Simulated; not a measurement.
# ReO6Ba2Ca, r2SCAN: a self-consistent calculation at fixed positions

Program: an electronic-structure code (development build), plane waves with its own PAW datasets. The cell is strained, with displaced atoms. It was generated, and needn't be a real material.

## Input

Lengths are in Å, energies in eV and positions fractional. Keys for the starting density, mixing and convergence are left out.

```yaml
crystal:
  lattice:
    - [0.128575, 4.063394, 4.193552]
    - [4.25777, -0.018659, 4.340785]
    - [4.203677, 4.156534, 0.035434]
  atoms:
    - { symbol: Re, position: [0.011025, 0.996287, 0.993012] }
    - { symbol: O, position: [0.741545, 0.215309, 0.261972] }
    - { symbol: O, position: [0.210538, 0.772189, 0.223857] }
    - { symbol: O, position: [0.21333, 0.819398, 0.723946] }
    - { symbol: O, position: [0.725842, 0.265507, 0.787002] }
    - { symbol: O, position: [0.206824, 0.221302, 0.787007] }
    - { symbol: O, position: [0.721917, 0.788558, 0.225936] }
    - { symbol: Ba, position: [0.269732, 0.244628, 0.233232] }
    - { symbol: Ba, position: [0.772936, 0.744562, 0.737374] }
    - { symbol: Ca, position: [0.455953, 0.491411, 0.569995] }
kpoints:
  mp_grid: { grid: [4, 4, 4], shift: [0.0, 0.5, 0.0] }
magnetization:
  spin_polarized: false
scf:
  occupations: { method: fermi_dirac, width: 0.0744 }
  lower_state_search: "off"
hamiltonian:
  pseudopotentials: { kind: paw }
  xc: r2scan
basis:
  ecutwfc: 500
```

## Result

- Free energy: -28053.2308 eV per cell, -2805.3231 eV per atom (its zero depends on the PAW datasets)
- Energy extrapolated to zero smearing: -28053.1814 eV per cell
- Valence electrons: 81
- k-points at the start of the run: 32
- Spin: not polarised

Electrons near each atom are the smooth valence density's integral over a sphere (radii in Å: Re 1.40, O 0.95, Ba 1.40, Ca 1.40). The spheres may overlap, only waves up to 11 Å⁻¹ are summed, and the values aren't ionic charges.

| Atom | Electrons |
|---|---|
| Re 1 | 14.80 |
| O 2 | 5.68 |
| O 3 | 5.81 |
| O 4 | 5.81 |
| O 5 | 5.77 |
| O 6 | 5.85 |
| O 7 | 5.66 |
| Ba 8 | 7.39 |
| Ba 9 | 7.36 |
| Ca 10 | 9.00 |

Long-wave Fourier components of the smooth valence density, as the integral over the cell of the density times exp(-iG·r), in electrons:

| h k l | d, Å | Re | Im |
|---|---|---|---|
| 0 1 0 | 4.904 | 9.75 | -0.72 |
| 1 1 1 | 4.877 | 7.88 | 1.29 |
| 0 0 1 | 4.825 | 7.45 | 3.41 |
| 1 0 0 | 4.682 | 5.85 | -2.21 |
| 1 1 0 | 4.245 | 17.1 | 2.20 |
| 0 1 1 | 4.163 | 16.6 | -5.03 |
| 1 0 1 | 4.118 | 16.9 | 1.18 |
| 1 2 1 | 3.040 | 12.7 | -1.42 |
| 0 1 -1 | 2.997 | 10.7 | 1.56 |
| 1 1 2 | 2.955 | 11.0 | -2.22 |
| 2 1 1 | 2.916 | 11.7 | -3.98 |
| 1 0 -1 | 2.909 | 9.45 | 0.25 |
| 1 -1 0 | 2.900 | 11.5 | -3.19 |
| 1 2 0 | 2.595 | 2.74 | -2.97 |

This state isn't known to be the ground state.
